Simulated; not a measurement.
# O6K8C2, a composed functional: a self-consistent calculation at fixed positions

Program: an electronic-structure code (development build), plane waves with its own PAW datasets. The cell is disordered. It was generated, and needn't be a real material.

## Input

Lengths are in Å, energies in eV and positions fractional. Keys for the starting density, mixing and convergence are left out.

```yaml
crystal:
  lattice:
    - [6.996024, -0.004164, 0.531238]
    - [0.440647, 5.337127, -1.207915]
    - [0.402793, 0.949894, 8.328243]
  atoms:
    - { symbol: O, position: [0.847493, 0.616735, 0.24876] }
    - { symbol: O, position: [0.527431, 0.313517, 0.209376] }
    - { symbol: O, position: [0.075838, 0.916346, 0.517504] }
    - { symbol: O, position: [0.074729, 0.696138, 0.6473] }
    - { symbol: O, position: [0.118148, 0.28445, 0.666062] }
    - { symbol: O, position: [0.47504, 0.249103, 0.017171] }
    - { symbol: K, position: [0.814822, 0.079996, 0.91859] }
    - { symbol: K, position: [0.748749, 0.536558, 0.69793] }
    - { symbol: K, position: [0.538708, 0.751526, 0.148792] }
    - { symbol: K, position: [0.383017, 0.51325, 0.483635] }
    - { symbol: K, position: [0.065805, 0.567274, 0.959846] }
    - { symbol: K, position: [0.421307, 0.080366, 0.738543] }
    - { symbol: K, position: [0.76313, 0.052221, 0.424591] }
    - { symbol: K, position: [0.170229, 0.173309, 0.213313] }
    - { symbol: C, position: [0.301463, 0.031483, 0.462211] }
    - { symbol: C, position: [0.401976, 0.650623, 0.831646] }
kpoints:
  mp_grid: { grid: [3, 4, 2], shift: [0.0, 0.5, 0.0] }
magnetization:
  spin_polarized: false
scf:
  occupations: { method: fermi_dirac }
  lower_state_search: "off"
hamiltonian:
  pseudopotentials: { kind: paw }
  xc: { exchange: r2scan, correlation: pbe }
basis:
  ecutwfc: 500
```

## Result

- Free energy: -16234.7535 eV per cell, -1014.6721 eV per atom (its zero depends on the PAW datasets)
- Energy extrapolated to zero smearing: -16234.6049 eV per cell
- Valence electrons: 116
- k-points at the start of the run: 12
- Spin: not polarised

Electrons near each atom are the smooth valence density's integral over a sphere (radii in Å: O 0.95, K 1.40, C 1.06). The spheres may overlap, only waves up to 11 Å⁻¹ are summed, and the values aren't ionic charges.

| Atom | Electrons |
|---|---|
| O 1 | 5.48 |
| O 2 | 5.48 |
| O 3 | 5.44 |
| O 4 | 5.43 |
| O 5 | 5.42 |
| O 6 | 5.48 |
| K 7 | 7.86 |
| K 8 | 7.94 |
| K 9 | 7.92 |
| K 10 | 7.94 |
| K 11 | 7.93 |
| K 12 | 8.00 |
| K 13 | 7.87 |
| K 14 | 7.91 |
| C 15 | 3.26 |
| C 16 | 3.22 |

Long-wave Fourier components of the smooth valence density, as its integral over the cell times exp(-iG·r), in electrons:

| h k l | d, Å | Re | Im |
|---|---|---|---|
| 0 0 1 | 8.275 | -3.65 | 3.24 |
| 1 0 0 | 6.942 | -3.42 | -4.48 |
| 1 0 1 | 5.697 | -2.00 | 14.2 |
| 0 1 0 | 5.444 | -1.67 | -5.35 |
| 1 0 -1 | 5.007 | -11.5 | -1.31 |
| 0 1 -1 | 4.804 | -2.27 | -1.54 |
| 1 1 0 | 4.453 | -5.44 | 7.95 |
| 0 1 1 | 4.328 | -7.05 | -6.37 |
| 0 0 2 | 4.137 | -3.28 | -9.13 |
| 1 -1 0 | 4.133 | 5.55 | -7.17 |
| 1 -1 1 | 3.966 | -6.66 | -9.53 |
| 1 1 -1 | 3.936 | -6.32 | 2.64 |
| 1 1 1 | 3.906 | -10.1 | 2.28 |
| 1 0 2 | 3.777 | -3.53 | -2.98 |

This state isn't known to be the ground state.
